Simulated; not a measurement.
# Rh4Lu2, r2SCAN: a self-consistent calculation at fixed positions

Program: an electronic-structure code (development build), plane waves with its own PAW datasets. The cell is strained, with displaced atoms. It was generated, and needn't be a real material.

## Input

Lengths are in Å, energies in eV and positions fractional. Keys for the starting density, mixing and convergence are left out.

```yaml
crystal:
  lattice:
    - [0.028073, 3.669919, 3.501553]
    - [3.715733, 0.04298, 3.486646]
    - [3.80043, 3.739709, -0.041717]
  atoms:
    - { symbol: Rh, position: [0.629356, 0.589466, 0.597836] }
    - { symbol: Rh, position: [0.120929, 0.645799, 0.653698] }
    - { symbol: Rh, position: [0.627093, 0.570925, 0.156767] }
    - { symbol: Rh, position: [0.61797, 0.112102, 0.612653] }
    - { symbol: Lu, position: [0.015647, 0.96596, 0.015447] }
    - { symbol: Lu, position: [0.256593, 0.222777, 0.232155] }
kpoints:
  mp_grid: { grid: [4, 4, 4], shift: [0.0, 0.0, 0.5] }
magnetization:
  spin_polarized: false
scf:
  occupations: { method: fermi_dirac }
  lower_state_search: "off"
hamiltonian:
  pseudopotentials: { kind: paw }
  xc: r2scan
basis:
  ecutwfc: 500
```

## Result

- Free energy: -55151.8065 eV per cell, -9191.9677 eV per atom (its zero depends on the PAW datasets)
- Energy extrapolated to zero smearing: -55151.7457 eV per cell
- Valence electrons: 118
- k-points at the start of the run: 32
- Spin: not polarised

Electrons near each atom are the smooth valence density's integral over a sphere (radii in Å: Rh 1.40, Lu 1.40). The spheres may overlap, only waves up to 11 Å⁻¹ are summed, and the values aren't ionic charges.

| Atom | Electrons |
|---|---|
| Rh 1 | 16.74 |
| Rh 2 | 16.70 |
| Rh 3 | 16.72 |
| Rh 4 | 16.72 |
| Lu 5 | 23.03 |
| Lu 6 | 23.08 |

Long-wave Fourier components of the smooth valence density, as the integral over the cell of the density times exp(-iG·r), in electrons:

| h k l | d, Å | Re | Im |
|---|---|---|---|
| 0 0 1 | 4.281 | 1.10 | -5.80 |
| 1 1 1 | 4.215 | -6.41 | 4.09 |
| 1 0 0 | 4.177 | 0.63 | -3.12 |
| 0 1 0 | 4.154 | 1.94 | -0.82 |
| 0 1 1 | 3.742 | -2.14 | -1.84 |
| 1 0 1 | 3.682 | 7.50 | -5.26 |
| 1 1 0 | 3.515 | 5.99 | 0.44 |
| 1 1 2 | 2.665 | 30.7 | -1.64 |
| 1 -1 0 | 2.586 | 29.3 | -14.7 |
| 1 0 -1 | 2.582 | 31.0 | -8.18 |
| 0 1 -1 | 2.551 | 31.3 | 1.80 |
| 1 2 1 | 2.542 | 29.2 | 2.48 |
| 2 1 1 | 2.533 | 30.8 | 4.42 |
| 0 1 2 | 2.270 | 19.9 | 22.0 |

This state isn't known to be the ground state.
